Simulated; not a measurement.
# FeNbF6, PBE: a self-consistent calculation at fixed positions

Program: an electronic-structure code (development build), plane waves with its own PAW datasets. The cell is a known structure type with other elements put in, at an estimated volume. It was generated, and needn't be a real material.

## Input

Lengths are in Å, energies in eV and positions fractional. Keys for the starting density, mixing and convergence are left out.

```yaml
crystal:
  lattice:
    - [5.405785, 0.0, 0.0]
    - [-2.702892, 4.68155, 0.0]
    - [0.0, -3.12103, 4.818196]
  atoms:
    - { symbol: Fe, position: [0.5, 0.0, 0.5] }
    - { symbol: Nb, position: [0.0, 0.0, 0.0] }
    - { symbol: F, position: [0.3427, 0.4819, 0.2427] }
    - { symbol: F, position: [0.7608, 0.1035, 0.2427] }
    - { symbol: F, position: [0.1392, 0.9, 0.2427] }
    - { symbol: F, position: [0.6573, 0.5181, 0.7573] }
    - { symbol: F, position: [0.2392, 0.8965, 0.7573] }
    - { symbol: F, position: [0.8608, 0.1, 0.7573] }
kpoints:
  mp_grid: { grid: [4, 5, 4], shift: [0.0, 0.5, 0.5] }
magnetization:
  spin_polarized: false
scf:
  occupations: { method: fermi_dirac }
  lower_state_search: "off"
hamiltonian:
  pseudopotentials: { kind: paw }
  xc: pbe
basis:
  ecutwfc: 420
```

## Result

- Free energy: -13885.3531 eV per cell, -1735.6691 eV per atom (its zero depends on the PAW datasets)
- Energy extrapolated to zero smearing: -13885.2448 eV per cell
- Valence electrons: 71
- k-points at the start of the run: 40
- Spin: not polarised

Electrons near each atom are the smooth valence density's integral over a sphere (radii in Å: Fe 1.40, Nb 1.40, F 0.96). The spheres may overlap, only waves up to 11 Å⁻¹ are summed, and the values aren't ionic charges.

| Atom | Electrons |
|---|---|
| Fe 1 | 15.30 |
| Nb 2 | 11.78 |
| F 3 | 6.71 |
| F 4 | 6.71 |
| F 5 | 6.71 |
| F 6 | 6.71 |
| F 7 | 6.71 |
| F 8 | 6.71 |

Long-wave Fourier components of the smooth valence density, as its integral over the cell times exp(-iG·r), in electrons:

| h k l | d, Å | Re | Im |
|---|---|---|---|
| 0 0 1 | 4.818 | -2.47 | 0.00 |
| 0 1 -1 | 4.454 | -2.33 | 0.00 |
| 1 -1 0 | 4.454 | -2.33 | 0.00 |
| 1 0 0 | 4.454 | -2.33 | 0.00 |
| 1 -1 1 | 3.929 | 28.5 | 0.00 |
| 0 1 0 | 3.929 | 28.5 | 0.00 |
| 1 0 -1 | 3.929 | 28.5 | 0.00 |
| 0 1 -2 | 2.861 | 11.0 | 0.00 |
| 1 0 1 | 2.861 | 11.0 | 0.00 |
| 1 -1 -1 | 2.861 | 11.0 | 0.00 |
| 2 -1 0 | 2.703 | 3.24 | 0.00 |
| 1 1 -1 | 2.703 | 3.24 | 0.00 |
| 1 -2 1 | 2.703 | 3.24 | 0.00 |
| 1 0 -2 | 2.460 | -5.83 | 0.00 |

This state isn't known to be the ground state.
